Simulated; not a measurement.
# Ir6Hf2B8, BLYP: a self-consistent calculation at fixed positions

Program: an electronic-structure code (development build), plane waves with its own PAW datasets. The cell is strained, with displaced atoms. It was generated, and needn't be a real material.

## Input

Lengths are in Å, energies in eV and positions fractional. Keys for the starting density, mixing and convergence are left out.

```yaml
crystal:
  lattice:
    - [7.759334, 0.003783, 0.048524]
    - [-3.876391, 6.869258, -0.078513]
    - [0.022417, -0.02894, 3.535168]
  atoms:
    - { symbol: Ir, position: [0.064688, 0.320907, 0.252367] }
    - { symbol: Ir, position: [0.753327, 0.078198, 0.772613] }
    - { symbol: Ir, position: [0.664203, 0.737202, 0.236389] }
    - { symbol: Ir, position: [0.924629, 0.672892, 0.760292] }
    - { symbol: Ir, position: [0.254794, 0.934874, 0.241936] }
    - { symbol: Ir, position: [0.323538, 0.251899, 0.740601] }
    - { symbol: Hf, position: [0.329812, 0.658959, 0.723298] }
    - { symbol: Hf, position: [0.665703, 0.324015, 0.247784] }
    - { symbol: B, position: [0.99867, 0.996918, 0.016996] }
    - { symbol: B, position: [0.998642, 0.996117, 0.506066] }
    - { symbol: B, position: [0.389842, 0.441125, 0.250253] }
    - { symbol: B, position: [0.963619, 0.394305, 0.753353] }
    - { symbol: B, position: [0.567297, 0.965449, 0.246992] }
    - { symbol: B, position: [0.604217, 0.558835, 0.754322] }
    - { symbol: B, position: [0.048323, 0.617714, 0.277246] }
    - { symbol: B, position: [0.432631, 0.043066, 0.745726] }
kpoints:
  mp_grid: { grid: [3, 3, 5], shift: [0.5, 0.5, 0.0] }
magnetization:
  spin_polarized: false
scf:
  occupations: { method: gaussian, width: 0.0106 }
  lower_state_search: "off"
hamiltonian:
  pseudopotentials: { kind: paw }
  xc: blyp
basis:
  ecutwfc: 420
```

## Result

- Free energy: -104510.3742 eV per cell, -6531.8984 eV per atom (its zero depends on the PAW datasets)
- Energy extrapolated to zero smearing: -104510.3739 eV per cell
- Valence electrons: 178
- k-points at the start of the run: 23
- Spin: not polarised

Electrons near each atom are the smooth valence density's integral over a sphere (radii in Å: Ir 1.40, Hf 1.40, B 1.15). The spheres may overlap, only waves up to 11 Å⁻¹ are summed, and the values aren't ionic charges.

| Atom | Electrons |
|---|---|
| Ir 1 | 16.32 |
| Ir 2 | 16.29 |
| Ir 3 | 16.27 |
| Ir 4 | 16.27 |
| Ir 5 | 16.30 |
| Ir 6 | 16.26 |
| Hf 7 | 23.96 |
| Hf 8 | 23.96 |
| B 9 | 3.02 |
| B 10 | 2.99 |
| B 11 | 3.03 |
| B 12 | 3.10 |
| B 13 | 3.02 |
| B 14 | 3.07 |
| B 15 | 3.03 |
| B 16 | 3.07 |

Long-wave Fourier components of the smooth valence density, as its integral over the cell times exp(-iG·r), in electrons:

| h k l | d, Å | Re | Im |
|---|---|---|---|
| 0 1 0 | 6.870 | -9.75 | -2.58 |
| 1 0 0 | 6.759 | -9.22 | -0.17 |
| 1 -1 0 | 6.753 | -9.67 | 0.77 |
| 1 1 0 | 3.946 | 10.3 | -0.12 |
| 1 -2 0 | 3.942 | 8.05 | -5.31 |
| 2 -1 0 | 3.879 | 7.69 | -1.12 |
| 0 0 1 | 3.535 | -0.08 | -0.47 |
| 0 2 0 | 3.435 | -31.6 | -5.33 |
| 2 0 0 | 3.380 | -30.2 | 0.50 |
| 2 -2 0 | 3.377 | -31.1 | 0.52 |
| 0 1 -1 | 3.164 | 21.2 | 0.71 |
| 1 -1 1 | 3.156 | -16.8 | -0.63 |
| 1 0 1 | 3.136 | 19.4 | 7.02 |
| 1 0 -1 | 3.128 | -16.7 | 4.24 |

This state isn't known to be the ground state.
